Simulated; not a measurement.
# K2ClAlF6, PBE: a self-consistent calculation at fixed positions

Program: an electronic-structure code (development build), plane waves with its own PAW datasets. The cell is a known structure type with other elements put in, at an estimated volume. It was generated, and needn't be a real material.

## Input

Lengths are in Å, energies in eV and positions fractional. Keys for the starting density, mixing and convergence are left out.

```yaml
crystal:
  lattice:
    - [0.0, 4.141128, 4.141128]
    - [4.141128, 0.0, 4.141128]
    - [4.141128, 4.141128, 0.0]
  atoms:
    - { symbol: K, position: [0.25, 0.25, 0.25] }
    - { symbol: K, position: [0.75, 0.75, 0.75] }
    - { symbol: Cl, position: [0.5, 0.5, 0.5] }
    - { symbol: Al, position: [0.0, 0.0, 0.0] }
    - { symbol: F, position: [0.7775, 0.2225, 0.2225] }
    - { symbol: F, position: [0.2225, 0.7775, 0.2225] }
    - { symbol: F, position: [0.2225, 0.7775, 0.7775] }
    - { symbol: F, position: [0.7775, 0.2225, 0.7775] }
    - { symbol: F, position: [0.2225, 0.2225, 0.7775] }
    - { symbol: F, position: [0.7775, 0.7775, 0.2225] }
kpoints:
  mp_grid: { grid: [4, 4, 4], shift: [0.0, 0.0, 0.0] }
magnetization:
  spin_polarized: false
scf:
  occupations: { method: fermi_dirac }
  lower_state_search: "off"
hamiltonian:
  pseudopotentials: { kind: paw }
  xc: pbe
basis:
  ecutwfc: 420
```

## Result

- Free energy: -9549.4363 eV per cell, -954.9436 eV per atom (its zero depends on the PAW datasets)
- Energy extrapolated to zero smearing: -9549.3023 eV per cell
- Valence electrons: 70
- k-points at the start of the run: 8
- Spin: not polarised

Electrons near each atom are the smooth valence density's integral over a sphere (radii in Å: K 1.40, Cl 1.28, Al 1.40, F 0.96). The spheres may overlap, only waves up to 11 Å⁻¹ are summed, and the values aren't ionic charges.

| Atom | Electrons |
|---|---|
| K 1 | 7.82 |
| K 2 | 7.82 |
| Cl 3 | 5.90 |
| Al 4 | 4.20 |
| F 5 | 6.72 |
| F 6 | 6.72 |
| F 7 | 6.72 |
| F 8 | 6.72 |
| F 9 | 6.72 |
| F 10 | 6.72 |

Long-wave Fourier components of the smooth valence density, as its integral over the cell times exp(-iG·r), in electrons:

| h k l | d, Å | Re | Im |
|---|---|---|---|
| 0 0 1 | 4.782 | 2.81 | 0.00 |
| 0 1 0 | 4.782 | 2.81 | 0.00 |
| 1 0 0 | 4.782 | 2.81 | 0.00 |
| 1 1 1 | 4.782 | 2.81 | 0.00 |
| 0 1 1 | 4.141 | 6.24 | 0.00 |
| 1 0 1 | 4.141 | 6.24 | 0.00 |
| 1 1 0 | 4.141 | 6.24 | 0.00 |
| 0 1 -1 | 2.928 | 3.92 | 0.00 |
| 1 0 -1 | 2.928 | 3.92 | 0.00 |
| 1 1 2 | 2.928 | 3.92 | 0.00 |
| 1 2 1 | 2.928 | 3.92 | 0.00 |
| 1 -1 0 | 2.928 | 3.92 | 0.00 |
| 2 1 1 | 2.928 | 3.92 | 0.00 |
| 1 1 -1 | 2.497 | -3.86 | 0.00 |

This state isn't known to be the ground state.
